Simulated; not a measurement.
# Au2H8Rb4, PBE: a self-consistent calculation at fixed positions

Program: an electronic-structure code (development build), plane waves with its own PAW datasets. The cell is a known structure type with other elements put in, then strained and with its atoms displaced. It was generated, and needn't be a real material.

## Input

Lengths are in Å, energies in eV and positions fractional. Keys for the starting density, mixing and convergence are left out.

```yaml
crystal:
  lattice:
    - [5.65388, 0.035349, 0.0456]
    - [0.035349, 5.913251, -0.012902]
    - [0.066479, -0.01881, 8.575134]
  atoms:
    - { symbol: Au, position: [0.00034, 0.996384, 0.0028] }
    - { symbol: Au, position: [0.497348, 0.509629, 0.504857] }
    - { symbol: H, position: [0.197217, 0.198414, 0.000276] }
    - { symbol: H, position: [0.292752, 0.701204, 0.497223] }
    - { symbol: H, position: [0.795707, 0.790409, 0.004663] }
    - { symbol: H, position: [0.703529, 0.298734, 0.505057] }
    - { symbol: H, position: [0.992525, 0.003789, 0.188261] }
    - { symbol: H, position: [0.508412, 0.492333, 0.694293] }
    - { symbol: H, position: [0.498755, 0.504162, 0.302111] }
    - { symbol: H, position: [0.00575, 0.99786, 0.802536] }
    - { symbol: Rb, position: [0.006197, 0.502551, 0.249892] }
    - { symbol: Rb, position: [0.002005, 0.499447, 0.756742] }
    - { symbol: Rb, position: [0.51205, 0.001332, 0.248331] }
    - { symbol: Rb, position: [0.506625, 0.99202, 0.752107] }
kpoints:
  mp_grid: { grid: [3, 3, 2], shift: [0.5, 0.0, 0.0] }
magnetization:
  spin_polarized: false
scf:
  occupations: { method: fermi_dirac }
  lower_state_search: "off"
hamiltonian:
  pseudopotentials: { kind: paw }
  xc: pbe
basis:
  ecutwfc: 420
```

## Result

- Free energy: -39496.3204 eV per cell, -2821.1657 eV per atom (its zero depends on the PAW datasets)
- Energy extrapolated to zero smearing: -39496.2398 eV per cell
- Valence electrons: 82
- k-points at the start of the run: 10
- Spin: not polarised

Electrons near each atom are the smooth valence density's integral over a sphere (radii in Å: Au 1.40, H 0.66, Rb 1.40). The spheres may overlap, only waves up to 11 Å⁻¹ are summed, and the values aren't ionic charges.

| Atom | Electrons |
|---|---|
| Au 1 | 18.26 |
| Au 2 | 18.23 |
| H 3 | 0.69 |
| H 4 | 0.71 |
| H 5 | 0.67 |
| H 6 | 0.67 |
| H 7 | 0.73 |
| H 8 | 0.70 |
| H 9 | 0.66 |
| H 10 | 0.67 |
| Rb 11 | 7.47 |
| Rb 12 | 7.47 |
| Rb 13 | 7.47 |
| Rb 14 | 7.47 |

Long-wave Fourier components of the smooth valence density, as its integral over the cell times exp(-iG·r), in electrons:

| h k l | d, Å | Re | Im |
|---|---|---|---|
| 0 0 1 | 8.574 | 0.58 | 0.23 |
| 0 1 0 | 5.913 | -0.03 | 1.77 |
| 1 0 0 | 5.653 | 0.05 | 0.22 |
| 0 1 -1 | 4.878 | 33.5 | 0.15 |
| 0 1 1 | 4.857 | 33.1 | -1.28 |
| 1 0 1 | 4.754 | 33.3 | -0.48 |
| 1 0 -1 | 4.686 | 33.0 | 0.95 |
| 0 0 2 | 4.287 | 6.99 | -1.10 |
| 1 1 0 | 4.111 | 9.92 | 0.38 |
| 1 -1 0 | 4.061 | 9.85 | 1.80 |
| 1 1 1 | 3.719 | -2.43 | 1.00 |
| 1 1 -1 | 3.695 | -3.98 | 0.60 |
| 1 -1 1 | 3.691 | 2.73 | -1.20 |
| 1 -1 -1 | 3.650 | 2.57 | -1.52 |

This state isn't known to be the ground state.
